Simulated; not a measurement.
# Mg3FLa, BLYP: a self-consistent calculation at fixed positions

Program: an electronic-structure code (development build), plane waves with its own PAW datasets. The cell is a crystal's, with a point defect. It was generated, and needn't be a real material.

## Input

Lengths are in Å, energies in eV and positions fractional. Keys for the starting density, mixing and convergence are left out.

```yaml
crystal:
  lattice:
    - [0.000224, 4.604886, -0.003045]
    - [4.558002, 0.000224, 0.023793]
    - [2.249415, 2.306356, -5.758856]
  atoms:
    - { symbol: Mg, position: [0.743901, 0.244405, 0.499319] }
    - { symbol: Mg, position: [0.237951, 0.741317, 0.509468] }
    - { symbol: F, position: [0.387687, 0.394115, 0.208909] }
    - { symbol: Mg, position: [0.6172, 0.616818, 0.78198] }
    - { symbol: La, position: [0.996503, 0.011191, 0.995964] }
kpoints:
  mp_grid: { grid: [4, 4, 3], shift: [0.5, 0.5, 0.0] }
magnetization:
  spin_polarized: false
scf:
  occupations: { method: fermi_dirac, width: 0.0922 }
  lower_state_search: "off"
hamiltonian:
  pseudopotentials: { kind: paw }
  xc: blyp
basis:
  ecutwfc: 420
```

## Result

- Free energy: -12860.6329 eV per cell, -2572.1266 eV per atom (its zero depends on the PAW datasets)
- Energy extrapolated to zero smearing: -12860.5800 eV per cell
- Valence electrons: 48
- k-points at the start of the run: 24
- Spin: not polarised

Electrons near each atom are the smooth valence density's integral over a sphere (radii in Å: Mg 1.40, F 0.96, La 1.40). The spheres may overlap, only waves up to 11 Å⁻¹ are summed, and the values aren't ionic charges.

| Atom | Electrons |
|---|---|
| Mg 1 | 8.89 |
| Mg 2 | 8.90 |
| F 3 | 6.61 |
| Mg 4 | 9.04 |
| La 5 | 8.17 |

Long-wave Fourier components of the smooth valence density, as its integral over the cell times exp(-iG·r), in electrons:

| h k l | d, Å | Re | Im |
|---|---|---|---|
| 0 0 1 | 5.769 | -6.30 | 3.20 |
| 1 0 1 | 4.279 | -5.19 | -1.01 |
| 1 0 0 | 4.275 | -4.18 | 1.65 |
| 0 1 0 | 4.254 | -4.85 | 1.21 |
| 0 1 1 | 4.224 | -5.66 | -1.41 |
| 1 1 1 | 3.240 | 2.93 | -1.60 |
| 1 -1 0 | 3.239 | 2.91 | 0.45 |
| 0 1 -1 | 2.954 | 10.2 | 0.65 |
| 1 0 2 | 2.954 | 8.04 | -0.90 |
| 1 0 -1 | 2.950 | 9.13 | 0.96 |
| 0 1 2 | 2.924 | 9.58 | -1.32 |
| 0 0 2 | 2.885 | 6.28 | -0.47 |
| 1 -1 1 | 2.834 | 20.3 | 1.64 |
| 1 1 0 | 2.833 | 19.0 | -0.19 |

This state isn't known to be the ground state.
